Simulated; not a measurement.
# Sr2Ni2O4, CAM-B3LYP: a self-consistent calculation at fixed positions

Program: an electronic-structure code (development build), plane waves with its own PAW datasets. The cell is strained, with displaced atoms. It was generated, and needn't be a real material.

## Input

Lengths are in Å, energies in eV and positions fractional. Keys for the starting density, mixing and convergence are left out.

```yaml
crystal:
  lattice:
    - [3.452904, -0.050082, -0.07616]
    - [1.840868, -8.163262, -0.185092]
    - [0.083263, -0.070352, -3.772098]
  atoms:
    - { symbol: Sr, position: [0.313762, 0.331321, 0.747912] }
    - { symbol: Sr, position: [0.672382, 0.655866, 0.246691] }
    - { symbol: Ni, position: [0.067591, 0.879365, 0.747915] }
    - { symbol: Ni, position: [0.939989, 0.125345, 0.221912] }
    - { symbol: O, position: [0.931714, 0.112716, 0.765379] }
    - { symbol: O, position: [0.036908, 0.894806, 0.250045] }
    - { symbol: O, position: [0.17222, 0.639157, 0.767091] }
    - { symbol: O, position: [0.825071, 0.364688, 0.246588] }
kpoints:
  mp_grid: { grid: [3, 1, 3], shift: [0, 0, 0] }
magnetization:
  spin_polarized: false
scf:
  occupations: { method: fermi_dirac }
hamiltonian:
  pseudopotentials: { kind: paw }
  xc: cam_b3lyp
basis:
  ecutwfc: 420
```

## Result

The hybrid ran on the mesh above. Its free energy and density were then corrected to a 5×3×5 mesh, by adding the change that a BLYP run showed between the two meshes.

- Free energy: -21095.7736 eV per cell, -2636.9717 eV per atom (its zero depends on the PAW datasets)
- Valence electrons: 80
- k-points at the start of the run: 5
- Spin: not polarised

Electrons near each atom are the smooth valence density's integral over a sphere (radii in Å: Sr 1.40, Ni 1.38, O 0.95). The spheres may overlap, only waves up to 11 Å⁻¹ are summed, and the values aren't ionic charges.

| Atom | Electrons |
|---|---|
| Sr 1 | 8.18 |
| Sr 2 | 8.19 |
| Ni 3 | 18.25 |
| Ni 4 | 18.50 |
| O 5 | 5.84 |
| O 6 | 5.78 |
| O 7 | 5.72 |
| O 8 | 5.74 |

Long-wave Fourier components of the smooth valence density, as its integral over the cell times exp(-iG·r), in electrons:

| h k l | d, Å | Re | Im |
|---|---|---|---|
| 0 1 0 | 8.132 | 16.8 | -0.84 |
| 0 2 0 | 4.066 | -4.44 | -0.54 |
| 0 0 1 | 3.768 | 3.63 | 0.18 |
| 0 1 1 | 3.466 | -10.4 | -0.98 |
| 1 1 0 | 3.393 | 33.3 | -0.85 |
| 0 1 -1 | 3.373 | 13.5 | -2.50 |
| 1 0 0 | 3.356 | 35.0 | 0.13 |
| 1 2 0 | 2.947 | 15.9 | 0.90 |
| 1 -1 0 | 2.875 | 14.9 | 0.34 |
| 0 2 1 | 2.814 | -16.5 | -3.89 |
| 0 2 -1 | 2.716 | 16.1 | -2.93 |
| 0 3 0 | 2.711 | -6.01 | 1.79 |
| 1 1 1 | 2.587 | -17.8 | -0.61 |
| 1 0 1 | 2.550 | 23.5 | 0.86 |

This state isn't known to be the ground state.
